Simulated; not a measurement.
# Rb4Mn2Na2O8, PBEsol: a self-consistent calculation at fixed positions

Program: an electronic-structure code (development build), plane waves with its own PAW datasets. The cell is strained, with displaced atoms. It was generated, and needn't be a real material.

## Input

Lengths are in Å, energies in eV and positions fractional. Keys for the starting density, mixing and convergence are left out.

```yaml
crystal:
  lattice:
    - [5.926681, -0.011426, -0.004887]
    - [-0.01157, 6.012101, -0.022055]
    - [-0.315525, -0.028694, 7.972533]
  atoms:
    - { symbol: Rb, position: [0.300238, 0.254458, 0.51878] }
    - { symbol: Rb, position: [0.687935, 0.743838, 0.508912] }
    - { symbol: Rb, position: [0.851125, 0.241246, 0.823286] }
    - { symbol: Rb, position: [0.151375, 0.743331, 0.185546] }
    - { symbol: Mn, position: [0.792576, 0.237787, 0.252621] }
    - { symbol: Mn, position: [0.21616, 0.767734, 0.742021] }
    - { symbol: Na, position: [0.357539, 0.233755, 0.025444] }
    - { symbol: Na, position: [0.626376, 0.752293, 0.962846] }
    - { symbol: O, position: [0.806939, 0.25093, 0.464459] }
    - { symbol: O, position: [0.223467, 0.734835, 0.520341] }
    - { symbol: O, position: [0.05445, 0.262871, 0.182791] }
    - { symbol: O, position: [0.945597, 0.751114, 0.818395] }
    - { symbol: O, position: [0.635216, 0.026462, 0.1814] }
    - { symbol: O, position: [0.35711, 0.540458, 0.819904] }
    - { symbol: O, position: [0.352464, 0.966722, 0.822328] }
    - { symbol: O, position: [0.645247, 0.480952, 0.180377] }
kpoints:
  mp_grid: { grid: [3, 3, 3], shift: [0.5, 0.5, 0.0] }
magnetization:
  spin_polarized: false
scf:
  occupations: { method: fermi_dirac }
  lower_state_search: "off"
hamiltonian:
  pseudopotentials: { kind: paw }
  xc: pbesol
basis:
  ecutwfc: 420
```

## Result

- Free energy: -28049.4935 eV per cell, -1753.0933 eV per atom (its zero depends on the PAW datasets)
- Energy extrapolated to zero smearing: -28049.2396 eV per cell
- Valence electrons: 132
- k-points at the start of the run: 14
- Spin: not polarised

Electrons near each atom are the smooth valence density's integral over a sphere (radii in Å: Rb 1.40, Mn 1.40, Na 1.40, O 0.95). The spheres may overlap, only waves up to 11 Å⁻¹ are summed, and the values aren't ionic charges.

| Atom | Electrons |
|---|---|
| Rb 1 | 7.47 |
| Rb 2 | 7.48 |
| Rb 3 | 7.46 |
| Rb 4 | 7.47 |
| Mn 5 | 17.23 |
| Mn 6 | 17.42 |
| Na 7 | 8.43 |
| Na 8 | 8.48 |
| O 9 | 5.63 |
| O 10 | 5.59 |
| O 11 | 5.67 |
| O 12 | 5.62 |
| O 13 | 5.68 |
| O 14 | 5.64 |
| O 15 | 5.82 |
| O 16 | 5.56 |

Long-wave Fourier components of the smooth valence density, as its integral over the cell times exp(-iG·r), in electrons:

| h k l | d, Å | Re | Im |
|---|---|---|---|
| 0 0 1 | 7.972 | 9.82 | 1.08 |
| 0 1 0 | 6.012 | 1.93 | 1.10 |
| 1 0 0 | 5.922 | -1.51 | -1.46 |
| 1 0 -1 | 4.848 | -34.3 | 1.96 |
| 0 1 -1 | 4.817 | 33.4 | -1.70 |
| 0 1 1 | 4.783 | -30.0 | 0.81 |
| 1 0 1 | 4.665 | 19.9 | -1.13 |
| 1 -1 0 | 4.228 | -20.6 | 2.90 |
| 1 1 0 | 4.210 | 19.8 | -3.43 |
| 0 0 2 | 3.986 | -16.3 | -0.20 |
| 1 1 -1 | 3.776 | -5.03 | -0.54 |
| 1 -1 -1 | 3.772 | -0.13 | -3.25 |
| 1 -1 1 | 3.699 | 13.7 | 0.85 |
| 1 1 1 | 3.672 | -11.7 | -0.38 |

This state isn't known to be the ground state.
